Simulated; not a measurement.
# Sr2F2Cl2, r2SCAN: a self-consistent calculation at fixed positions

Program: an electronic-structure code (development build), plane waves with its own PAW datasets. The cell is disordered. It was generated, and needn't be a real material.

## Input

Lengths are in Å, energies in eV and positions fractional. Keys for the starting density, mixing and convergence are left out.

```yaml
crystal:
  lattice:
    - [4.536025, -0.119295, 0.552499]
    - [-0.24486, 5.522685, -0.559873]
    - [-0.226802, 0.436514, 5.082657]
  atoms:
    - { symbol: Sr, position: [0.095273, 0.430007, 0.757534] }
    - { symbol: Sr, position: [0.595234, 0.182551, 0.277533] }
    - { symbol: F, position: [0.404156, 0.045695, 0.804467] }
    - { symbol: F, position: [0.126161, 0.955067, 0.578926] }
    - { symbol: Cl, position: [0.080342, 0.8847, 0.075002] }
    - { symbol: Cl, position: [0.681528, 0.793604, 0.656703] }
kpoints:
  mp_grid: { grid: [4, 3, 4], shift: [0.5, 0.5, 0.0] }
magnetization:
  spin_polarized: false
scf:
  occupations: { method: fermi_dirac, width: 0.0411 }
  lower_state_search: "off"
hamiltonian:
  pseudopotentials: { kind: paw }
  xc: r2scan
basis:
  ecutwfc: 500
```

## Result

- Free energy: -10898.6204 eV per cell, -1816.4367 eV per atom (its zero depends on the PAW datasets)
- Energy extrapolated to zero smearing: -10898.6180 eV per cell
- Valence electrons: 48
- k-points at the start of the run: 24
- Spin: not polarised

Electrons near each atom are the smooth valence density's integral over a sphere (radii in Å: Sr 1.40, F 0.96, Cl 1.28). The spheres may overlap, only waves up to 11 Å⁻¹ are summed, and the values aren't ionic charges.

| Atom | Electrons |
|---|---|
| Sr 1 | 7.97 |
| Sr 2 | 7.97 |
| F 3 | 6.77 |
| F 4 | 6.74 |
| Cl 5 | 6.30 |
| Cl 6 | 6.28 |

Long-wave Fourier components of the smooth valence density, as the integral over the cell of the density times exp(-iG·r), in electrons:

| h k l | d, Å | Re | Im |
|---|---|---|---|
| 0 1 0 | 5.538 | 15.1 | -0.22 |
| 0 0 1 | 5.092 | -2.64 | 11.5 |
| 1 0 0 | 4.544 | 1.67 | -5.92 |
| 0 1 -1 | 3.762 | 2.64 | -1.04 |
| 0 1 1 | 3.735 | -5.44 | -1.07 |
| 1 -1 0 | 3.661 | -3.52 | -9.55 |
| 1 0 1 | 3.521 | 7.11 | 0.93 |
| 1 1 0 | 3.381 | -4.78 | 1.54 |
| 1 0 -1 | 3.273 | -7.04 | -4.55 |
| 1 -1 1 | 3.067 | -7.08 | 0.58 |
| 1 -1 -1 | 2.887 | -0.18 | -1.73 |
| 1 1 1 | 2.884 | 5.59 | -9.77 |
| 0 2 0 | 2.769 | 6.29 | 4.27 |
| 1 1 -1 | 2.754 | -8.52 | 13.4 |

This state isn't known to be the ground state.
